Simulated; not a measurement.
# NiMn3N, a composed functional: a self-consistent calculation at fixed positions

Program: an electronic-structure code (development build), plane waves with its own PAW datasets. The cell matches entry 1009044 of the Crystallography Open Database, at 0.999 times its volume per atom.

## Input

Lengths are in Å, energies in eV and positions fractional. Keys for the starting density, mixing and convergence are left out.

```yaml
crystal:
  lattice:
    - [3.885115, 0.0, 0.0]
    - [0.0, 3.885115, 0.0]
    - [0.0, 0.0, 3.885115]
  atoms:
    - { symbol: Ni, position: [0.0, 0.0, 0.0] }
    - { symbol: Mn, position: [0.0, 0.5, 0.5] }
    - { symbol: Mn, position: [0.5, 0.0, 0.5] }
    - { symbol: Mn, position: [0.5, 0.5, 0.0] }
    - { symbol: "N", position: [0.5, 0.5, 0.5] }
kpoints:
  mp_grid: { grid: [5, 5, 5], shift: [0.0, 0.0, 0.0] }
magnetization:
  spin_polarized: false
scf:
  occupations: { method: fermi_dirac }
  lower_state_search: "off"
hamiltonian:
  pseudopotentials: { kind: paw }
  xc: { exchange: pbe, correlation: pbe }
basis:
  ecutwfc: 420
```

## Result

- Free energy: -17919.9785 eV per cell, -3583.9957 eV per atom (its zero depends on the PAW datasets)
- Energy extrapolated to zero smearing: -17919.8284 eV per cell
- Valence electrons: 68
- k-points at the start of the run: 10
- Spin: not polarised

Electrons near each atom are the smooth valence density's integral over a sphere (radii in Å: Ni 1.38, Mn 1.40, N 1.02). The spheres may overlap, only waves up to 11 Å⁻¹ are summed, and the values aren't ionic charges.

| Atom | Electrons |
|---|---|
| Ni 1 | 17.50 |
| Mn 2 | 14.92 |
| Mn 3 | 14.92 |
| Mn 4 | 14.92 |
| N 5 | 5.18 |

Long-wave Fourier components of the smooth valence density, as its integral over the cell times exp(-iG·r), in electrons:

| h k l | d, Å | Re | Im |
|---|---|---|---|
| 0 0 1 | 3.885 | -0.63 | 0.00 |
| 0 1 0 | 3.885 | -0.63 | 0.00 |
| 1 0 0 | 3.885 | -0.63 | 0.00 |
| 0 1 1 | 2.747 | 6.23 | 0.00 |
| 0 1 -1 | 2.747 | 6.23 | 0.00 |
| 1 0 1 | 2.747 | 6.23 | 0.00 |
| 1 0 -1 | 2.747 | 6.23 | 0.00 |
| 1 1 0 | 2.747 | 6.23 | 0.00 |
| 1 -1 0 | 2.747 | 6.23 | 0.00 |
| 1 1 1 | 2.243 | 33.9 | 0.00 |
| 1 1 -1 | 2.243 | 33.9 | 0.00 |
| 1 -1 1 | 2.243 | 33.9 | 0.00 |
| 1 -1 -1 | 2.243 | 33.9 | 0.00 |
| 0 0 2 | 1.943 | 33.9 | 0.00 |

This state isn't known to be the ground state.
